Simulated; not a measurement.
# Lu2Na2S4, a composed functional: a self-consistent calculation at fixed positions

Program: an electronic-structure code (development build), plane waves with its own PAW datasets. The cell is a crystal's, with a point defect. It was generated, and needn't be a real material.

## Input

Lengths are in Å, energies in eV and positions fractional. Keys for the starting density, mixing and convergence are left out.

```yaml
crystal:
  lattice:
    - [5.828141, 3.329787, -0.027896]
    - [-1.942371, 3.329195, 0.014046]
    - [-0.035834, -2.212567, 6.780217]
  atoms:
    - { symbol: Lu, position: [0.242524, 0.745313, 0.522037] }
    - { symbol: Na, position: [0.734787, 0.260661, 0.486484] }
    - { symbol: Na, position: [0.992975, 0.985901, 0.006138] }
    - { symbol: Lu, position: [0.485206, 0.506802, 0.992096] }
    - { symbol: S, position: [0.145784, 0.324593, 0.723509] }
    - { symbol: S, position: [0.620079, 0.877723, 0.777266] }
    - { symbol: S, position: [0.404571, 0.115852, 0.273755] }
    - { symbol: S, position: [0.865424, 0.65736, 0.291509] }
kpoints:
  mp_grid: { grid: [3, 5, 3], shift: [0.0, 0.5, 0.5] }
magnetization:
  spin_polarized: false
scf:
  occupations: { method: fermi_dirac }
  lower_state_search: "off"
hamiltonian:
  pseudopotentials: { kind: paw }
  xc: { exchange: { slater: 0.53, rpbe: 0.47 }, correlation: lyp }
basis:
  ecutwfc: 420
```

## Result

- Free energy: -35584.3353 eV per cell, -4448.0419 eV per atom (its zero depends on the PAW datasets)
- Energy extrapolated to zero smearing: -35584.3352 eV per cell
- Valence electrons: 92
- k-points at the start of the run: 23
- Spin: not polarised

Electrons near each atom are the smooth valence density's integral over a sphere (radii in Å: Lu 1.40, Na 1.40, S 1.32). The spheres may overlap, only waves up to 11 Å⁻¹ are summed, and the values aren't ionic charges.

| Atom | Electrons |
|---|---|
| Lu 1 | 22.88 |
| Na 2 | 8.51 |
| Na 3 | 8.27 |
| Lu 4 | 22.79 |
| S 5 | 5.49 |
| S 6 | 5.39 |
| S 7 | 5.35 |
| S 8 | 5.32 |

Long-wave Fourier components of the smooth valence density, as its integral over the cell times exp(-iG·r), in electrons:

| h k l | d, Å | Re | Im |
|---|---|---|---|
| 0 0 1 | 6.782 | -1.96 | 3.18 |
| 1 0 0 | 6.614 | -15.4 | -15.6 |
| 1 0 -1 | 5.199 | -20.1 | 13.4 |
| 1 0 1 | 4.377 | -9.28 | 10.6 |
| 0 1 0 | 3.714 | -11.2 | 13.2 |
| 0 1 -1 | 3.700 | -7.95 | -8.64 |
| 0 0 2 | 3.391 | 37.5 | 0.09 |
| 1 -1 0 | 3.316 | 1.18 | 0.58 |
| 2 0 0 | 3.307 | -0.01 | 0.88 |
| 1 1 -1 | 3.284 | 0.09 | -2.30 |
| 1 0 -2 | 3.251 | -1.65 | -7.98 |
| 2 0 -1 | 3.195 | 37.3 | 8.23 |
| 1 -1 1 | 3.177 | 36.9 | 4.60 |
| 1 1 0 | 3.166 | 37.1 | 3.54 |

This state isn't known to be the ground state.
